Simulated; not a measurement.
# Sc6As2Fe, PBE: a self-consistent calculation at fixed positions

Program: an electronic-structure code (development build), plane waves with its own PAW datasets. The cell is a known structure type with other elements put in, then strained and with its atoms displaced. It was generated, and needn't be a real material.

## Input

Lengths are in Å, energies in eV and positions fractional. Keys for the starting density, mixing and convergence are left out.

```yaml
crystal:
  lattice:
    - [3.958745, 6.850043, -0.319154]
    - [-3.507681, 6.58962, -0.110565]
    - [-0.10824, -0.128742, 3.842887]
  atoms:
    - { symbol: Sc, position: [0.247782, 0.770158, 0.01553] }
    - { symbol: Sc, position: [0.751708, 0.028185, 0.991474] }
    - { symbol: Sc, position: [0.0437, 0.213908, 0.978639] }
    - { symbol: As, position: [0.346998, 0.321907, 0.964844] }
    - { symbol: As, position: [0.623534, 0.671548, 0.046954] }
    - { symbol: Sc, position: [0.633955, 0.394705, 0.482179] }
    - { symbol: Sc, position: [0.417214, 0.978401, 0.479968] }
    - { symbol: Sc, position: [0.017208, 0.596004, 0.565153] }
    - { symbol: Fe, position: [0.011482, 0.9583, 0.477331] }
kpoints:
  mp_grid: { grid: [3, 3, 5], shift: [0.5, 0.0, 0.5] }
magnetization:
  spin_polarized: false
scf:
  occupations: { method: fermi_dirac }
  lower_state_search: "off"
hamiltonian:
  pseudopotentials: { kind: paw }
  xc: pbe
basis:
  ecutwfc: 420
```

## Result

- Free energy: -27012.3891 eV per cell, -3001.3766 eV per atom (its zero depends on the PAW datasets)
- Energy extrapolated to zero smearing: -27012.2239 eV per cell
- Valence electrons: 112
- k-points at the start of the run: 23
- Spin: not polarised

Electrons near each atom are the smooth valence density's integral over a sphere (radii in Å: Sc 1.40, As 1.40, Fe 1.40). The spheres may overlap, only waves up to 11 Å⁻¹ are summed, and the values aren't ionic charges.

| Atom | Electrons |
|---|---|
| Sc 1 | 9.77 |
| Sc 2 | 9.60 |
| Sc 3 | 9.54 |
| As 4 | 14.13 |
| As 5 | 14.19 |
| Sc 6 | 9.48 |
| Sc 7 | 9.52 |
| Sc 8 | 9.44 |
| Fe 9 | 15.77 |

Long-wave Fourier components of the smooth valence density, as its integral over the cell times exp(-iG·r), in electrons:

| h k l | d, Å | Re | Im |
|---|---|---|---|
| 1 1 0 | 6.698 | 9.69 | -0.96 |
| 1 0 0 | 6.697 | 1.60 | -4.03 |
| 0 1 0 | 6.334 | 8.84 | 2.94 |
| 2 1 0 | 3.945 | 18.0 | 12.1 |
| 0 0 1 | 3.833 | 10.2 | -0.83 |
| 1 2 0 | 3.723 | 21.4 | 5.62 |
| 1 -1 0 | 3.723 | 16.4 | -3.51 |
| 1 0 -1 | 3.446 | -18.5 | -7.61 |
| 1 1 -1 | 3.420 | -1.77 | 2.22 |
| 2 2 0 | 3.349 | -1.00 | 0.17 |
| 2 0 0 | 3.349 | 9.91 | -8.45 |
| 0 1 1 | 3.302 | -3.06 | -8.06 |
| 0 1 -1 | 3.257 | -13.1 | -1.58 |
| 1 1 1 | 3.240 | -15.2 | -7.22 |

This state isn't known to be the ground state.
